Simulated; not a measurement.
# O4Na2Mn2, PBE +U: a self-consistent calculation at fixed positions

Program: an electronic-structure code (development build), plane waves with its own PAW datasets. The cell is strained, with displaced atoms. It was generated, and needn't be a real material.

## Input

Lengths are in Å, energies in eV and positions fractional. Keys for the starting density, mixing and convergence are left out.

```yaml
crystal:
  lattice:
    - [2.916632, -0.003144, -0.01562]
    - [-0.006971, 6.133705, 0.044086]
    - [-0.026143, 0.033284, 4.785134]
  atoms:
    - { symbol: O, position: [0.228519, 0.169031, 0.73244] }
    - { symbol: O, position: [0.761261, 0.824375, 0.257367] }
    - { symbol: Na, position: [0.234439, 0.127183, 0.251072] }
    - { symbol: Na, position: [0.731894, 0.874001, 0.75089] }
    - { symbol: O, position: [0.22896, 0.573199, 0.767585] }
    - { symbol: O, position: [0.755396, 0.414414, 0.259158] }
    - { symbol: Mn, position: [0.241134, 0.628787, 0.235565], spin: 4.5 }
    - { symbol: Mn, position: [0.744949, 0.362344, 0.764325], spin: -4.5 }
kpoints:
  mp_grid: { grid: [6, 3, 4], shift: [0.5, 0.0, 0.0] }
magnetization:
  spin_polarized: true
scf:
  occupations: { method: methfessel_paxton, width: 0.0316 }
hamiltonian:
  pseudopotentials: { kind: paw }
  xc: pbe
  hubbard:
    projectors: all-electron-ortho-atomic
    sites: [{ species: Mn, l: d, u_eff: 5.14 }]
basis:
  ecutwfc: 420
```

## Result

- Free energy: -13039.3238 eV per cell, -1629.9155 eV per atom (its zero depends on the PAW datasets)
- Energy extrapolated to zero smearing: -13039.3238 eV per cell
- Valence electrons: 72
- k-points at the start of the run: 36
- Spin: collinear
- Total spin moment of the cell: about 0.0 μB

Electrons near each atom are the smooth valence density's integral over a sphere (radii in Å: O 0.95, Na 1.40, Mn 1.40). The spheres may overlap, only waves up to 11 Å⁻¹ are summed, and the values aren't ionic charges. The spin moments are the program's own, from other spheres that don't overlap.

| Atom | Electrons | Spin moment, μB |
|---|---|---|
| O 1 | 5.77 | 0.03 |
| O 2 | 5.76 | -0.03 |
| Na 3 | 8.59 | 0.00 |
| Na 4 | 8.55 | 0.00 |
| O 5 | 5.73 | 0.12 |
| O 6 | 5.72 | -0.13 |
| Mn 7 | 15.05 | 3.29 |
| Mn 8 | 15.09 | -3.29 |

Long-wave Fourier components of the smooth valence density, as the integral over the cell of the density times exp(-iG·r), in electrons:

| h k l | d, Å | Re | Im |
|---|---|---|---|
| 0 1 0 | 6.133 | -11.1 | -0.82 |
| 0 0 1 | 4.785 | 1.66 | -0.06 |
| 0 1 1 | 3.799 | 8.70 | 1.24 |
| 0 1 -1 | 3.747 | -12.7 | 0.20 |
| 0 2 0 | 3.067 | -2.61 | 0.05 |
| 1 0 0 | 2.917 | 1.82 | 0.06 |
| 1 -1 0 | 2.636 | -2.08 | 0.79 |
| 1 1 0 | 2.632 | 1.21 | -0.01 |
| 0 2 1 | 2.599 | -17.1 | -0.39 |
| 0 2 -1 | 2.565 | 17.7 | -0.14 |
| 1 0 -1 | 2.502 | 14.6 | 1.12 |
| 1 0 1 | 2.478 | -14.6 | -1.78 |
| 0 0 2 | 2.392 | -44.0 | 0.92 |
| 1 -1 -1 | 2.324 | -1.53 | 1.40 |

This state isn't known to be the ground state.
